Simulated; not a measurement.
# BaNiY2O5, r2SCAN: a self-consistent calculation at fixed positions

Program: an electronic-structure code (development build), plane waves with its own PAW datasets. The cell is a known structure type with other elements put in, then strained and with its atoms displaced. It was generated, and needn't be a real material.

## Input

Lengths are in Å, energies in eV and positions fractional. Keys for the starting density, mixing and convergence are left out.

```yaml
crystal:
  lattice:
    - [0.030511, 5.7843, -0.067992]
    - [3.896593, 0.019927, 0.010284]
    - [1.948081, 2.968917, -5.711648]
  atoms:
    - { symbol: Ba, position: [0.983072, 0.991139, 0.99034] }
    - { symbol: Ni, position: [0.505963, 0.501296, 0.002822] }
    - { symbol: "Y", position: [0.682201, 0.205618, 0.597544] }
    - { symbol: "Y", position: [0.26634, 0.805255, 0.40685] }
    - { symbol: O, position: [0.101495, 0.38874, 0.344664] }
    - { symbol: O, position: [0.542827, 0.358247, 0.317807] }
    - { symbol: O, position: [0.91981, 0.647931, 0.691031] }
    - { symbol: O, position: [0.41289, 0.673527, 0.707057] }
    - { symbol: O, position: [0.487728, 0.977161, 0.996028] }
kpoints:
  mp_grid: { grid: [4, 5, 3], shift: [0.5, 0.0, 0.5] }
magnetization:
  spin_polarized: false
scf:
  occupations: { method: gaussian, width: 0.035 }
  lower_state_search: "off"
hamiltonian:
  pseudopotentials: { kind: paw }
  xc: r2scan
basis:
  ecutwfc: 500
```

## Result

- Free energy: -22383.9907 eV per cell, -2487.1101 eV per atom (its zero depends on the PAW datasets)
- Energy extrapolated to zero smearing: -22383.9871 eV per cell
- Valence electrons: 80
- k-points at the start of the run: 30
- Spin: not polarised

Electrons near each atom are the smooth valence density's integral over a sphere (radii in Å: Ba 1.40, Ni 1.38, Y 1.40, O 0.95). The spheres may overlap, only waves up to 11 Å⁻¹ are summed, and the values aren't ionic charges.

| Atom | Electrons |
|---|---|
| Ba 1 | 7.34 |
| Ni 2 | 17.81 |
| Y 3 | 8.98 |
| Y 4 | 9.28 |
| O 5 | 5.74 |
| O 6 | 5.68 |
| O 7 | 5.74 |
| O 8 | 5.66 |
| O 9 | 5.78 |

Long-wave Fourier components of the smooth valence density, as its integral over the cell times exp(-iG·r), in electrons:

| h k l | d, Å | Re | Im |
|---|---|---|---|
| 0 0 1 | 5.682 | 5.87 | 1.37 |
| 1 0 1 | 5.204 | -22.4 | 2.90 |
| 1 0 0 | 5.106 | -20.0 | -1.92 |
| 0 1 0 | 3.692 | -13.6 | 2.36 |
| 0 1 1 | 3.679 | -10.7 | 3.44 |
| 1 1 1 | 3.247 | 6.07 | -3.18 |
| 1 -1 0 | 3.216 | 1.57 | -1.85 |
| 1 0 2 | 3.203 | -1.81 | 2.48 |
| 1 0 -1 | 3.135 | -6.18 | 1.61 |
| 2 0 1 | 2.891 | 13.4 | 4.06 |
| 0 0 2 | 2.841 | 12.7 | 2.22 |
| 1 1 2 | 2.830 | 17.3 | -2.18 |
| 1 -1 1 | 2.820 | 19.4 | -0.55 |
| 1 1 0 | 2.809 | 18.9 | 1.74 |

This state isn't known to be the ground state.
